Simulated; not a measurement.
# Pr2, LDA +U: a self-consistent calculation at fixed positions

Program: an electronic-structure code (development build), plane waves with its own PAW datasets. The cell is a known structure type with other elements put in, at an estimated volume. It was generated, and needn't be a real material.

## Input

Lengths are in Å, energies in eV and positions fractional. Keys for the starting density, mixing and convergence are left out.

```yaml
crystal:
  lattice:
    - [1.932709, 3.347548, 0.0]
    - [-1.932709, 3.347548, 0.0]
    - [0.0, 0.0, 6.132295]
  atoms:
    - { symbol: Pr, position: [0.3333, 0.3334, 0.25], spin: 2, spin_axis: [0.0, 0.0, 1.0] }
    - { symbol: Pr, position: [0.6666, 0.6667, 0.75], spin: -2, spin_axis: [0.0, 0.0, 1.0] }
kpoints:
  mp_grid: { grid: [5, 5, 3], shift: [0.0, 0.0, 0.5] }
magnetization:
  noncollinear: true
  spin_orbit: false
scf:
  occupations: { method: fermi_dirac }
hamiltonian:
  pseudopotentials: { kind: paw }
  xc: lda
  hubbard:
    projectors: all-electron-ortho-atomic
    sites: [{ species: Pr, l: f, u_eff: 3.35 }]
basis:
  ecutwfc: 420
```

## Result

- Free energy: -13501.6371 eV per cell, -6750.8186 eV per atom (its zero depends on the PAW datasets)
- Energy extrapolated to zero smearing: -13501.5499 eV per cell
- Valence electrons: 26
- k-points at the start of the run: 75 (the crystal's symmetry wasn't imposed)
- Spin: spinor wavefunctions
- Total spin moment of the cell: about (0.0, 0.0, 0.0) μB

Electrons near each atom are the smooth valence density's integral over a sphere (radii in Å: Pr 1.40). The spheres may overlap, only waves up to 11 Å⁻¹ are summed, and the values aren't ionic charges. The spin moments are the program's own, under a smooth weight round each atom that overlaps its neighbours', so an atom can show some of a neighbour's spin and they needn't add up to the total.

| Atom | Electrons | Spin moment (x, y, z), μB |
|---|---|---|
| Pr 1 | 10.37 | 0.00, 0.00, 1.95 |
| Pr 2 | 10.37 | 0.00, 0.00, -1.95 |

Eigenvalues of the Hubbard occupation matrices (spin and orbital together):

- Pr 1 4f: 0.00 0.00 0.00 0.00 0.01 0.01 0.01 0.01 0.01 0.02 0.02 0.03 0.99 1.00
- Pr 2 4f: 0.00 0.00 0.00 0.00 0.01 0.01 0.01 0.01 0.01 0.02 0.02 0.03 0.99 1.00

Long-wave Fourier components of the smooth valence density, as its integral over the cell times exp(-iG·r), in electrons:

| h k l | d, Å | Re | Im |
|---|---|---|---|
| 0 1 0 | 3.348 | -6.38 | 0.00 |
| 1 0 0 | 3.348 | -6.38 | -0.01 |
| 1 1 0 | 3.348 | -6.38 | -0.01 |
| 0 0 2 | 3.066 | -11.4 | 0.00 |
| 0 1 1 | 2.938 | -9.31 | 0.00 |
| 0 1 -1 | 2.938 | 9.31 | 0.00 |
| 1 0 1 | 2.938 | -9.31 | 0.00 |
| 1 0 -1 | 2.938 | 9.31 | 0.00 |
| 1 1 1 | 2.938 | 9.31 | 0.00 |
| 1 1 -1 | 2.938 | -9.31 | 0.00 |
| 0 1 2 | 2.261 | 3.44 | 0.00 |
| 0 1 -2 | 2.261 | 3.44 | 0.00 |
| 1 0 2 | 2.261 | 3.45 | 0.00 |
| 1 0 -2 | 2.261 | 3.45 | 0.00 |

This state isn't known to be the ground state. An open f shell has many self-consistent states, and a run often ends in a higher one.
